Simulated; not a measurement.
# O2S2La2Cu2, PBE +U: a self-consistent calculation at fixed positions

Program: an electronic-structure code (development build), plane waves with its own PAW datasets. The cell is strained, with displaced atoms. It was generated, and needn't be a real material. It carries a charge of -2 e.

## Input

Lengths are in Å, energies in eV and positions fractional. Keys for the starting density, mixing and convergence are left out.

```yaml
crystal:
  lattice:
    - [3.977759, 0.027611, 0.02843]
    - [0.027611, 3.948161, -0.009688]
    - [0.060594, -0.020648, 8.516081]
  atoms:
    - { symbol: O, position: [0.271327, 0.786916, 0.990888] }
    - { symbol: O, position: [0.736481, 0.219762, 0.00554] }
    - { symbol: S, position: [0.225701, 0.225347, 0.668606] }
    - { symbol: S, position: [0.739036, 0.771606, 0.346967] }
    - { symbol: La, position: [0.268772, 0.290961, 0.157784] }
    - { symbol: La, position: [0.786008, 0.753056, 0.858806] }
    - { symbol: Cu, position: [0.205962, 0.806257, 0.49449] }
    - { symbol: Cu, position: [0.772734, 0.227829, 0.499883] }
kpoints:
  mp_grid: { grid: [5, 5, 2], shift: [0.0, 0.0, 0.5] }
magnetization:
  spin_polarized: true
scf:
  occupations: { method: fermi_dirac }
hamiltonian:
  pseudopotentials: { kind: paw }
  xc: pbe
  hubbard:
    projectors: all-electron-ortho-atomic
    sites: [{ species: Cu, l: d, u_eff: 1.27 }]
total_charge: -2
basis:
  ecutwfc: 420
```

## Result

- Free energy: -28672.2262 eV per cell, -3584.0283 eV per atom (its zero depends on the PAW datasets)
- Energy extrapolated to zero smearing: -28672.1283 eV per cell
- Valence electrons: 86
- k-points at the start of the run: 25
- Spin: collinear, with every site's spin moment under 0.01 μB

Electrons near each atom are the smooth valence density's integral over a sphere (radii in Å: O 0.95, S 1.32, La 1.40, Cu 1.40). The spheres may overlap, only waves up to 11 Å⁻¹ are summed, and the values aren't ionic charges.

| Atom | Electrons |
|---|---|
| O 1 | 5.78 |
| O 2 | 5.79 |
| S 3 | 5.59 |
| S 4 | 5.64 |
| La 5 | 8.51 |
| La 6 | 8.61 |
| Cu 7 | 18.97 |
| Cu 8 | 18.92 |

Long-wave Fourier components of the smooth valence density, as the integral over the cell of the density times exp(-iG·r), in electrons:

| h k l | d, Å | Re | Im |
|---|---|---|---|
| 0 0 1 | 8.515 | -19.5 | -0.82 |
| 0 0 2 | 4.258 | 36.0 | 2.18 |
| 1 0 0 | 3.977 | 6.58 | 0.37 |
| 0 1 0 | 3.948 | 9.70 | -0.71 |
| 1 0 1 | 3.623 | -10.1 | 1.67 |
| 0 1 -1 | 3.588 | -4.04 | -0.09 |
| 1 0 -1 | 3.584 | -4.56 | -2.26 |
| 0 1 1 | 3.575 | -9.29 | 2.21 |
| 1 0 2 | 2.927 | -5.17 | 2.73 |
| 0 1 -2 | 2.902 | 22.2 | -1.06 |
| 0 1 2 | 2.888 | -4.33 | 1.65 |
| 1 0 -2 | 2.886 | 14.6 | 0.66 |
| 0 0 3 | 2.838 | -21.9 | -0.81 |
| 1 1 0 | 2.822 | 25.1 | 0.16 |

This state isn't known to be the ground state.
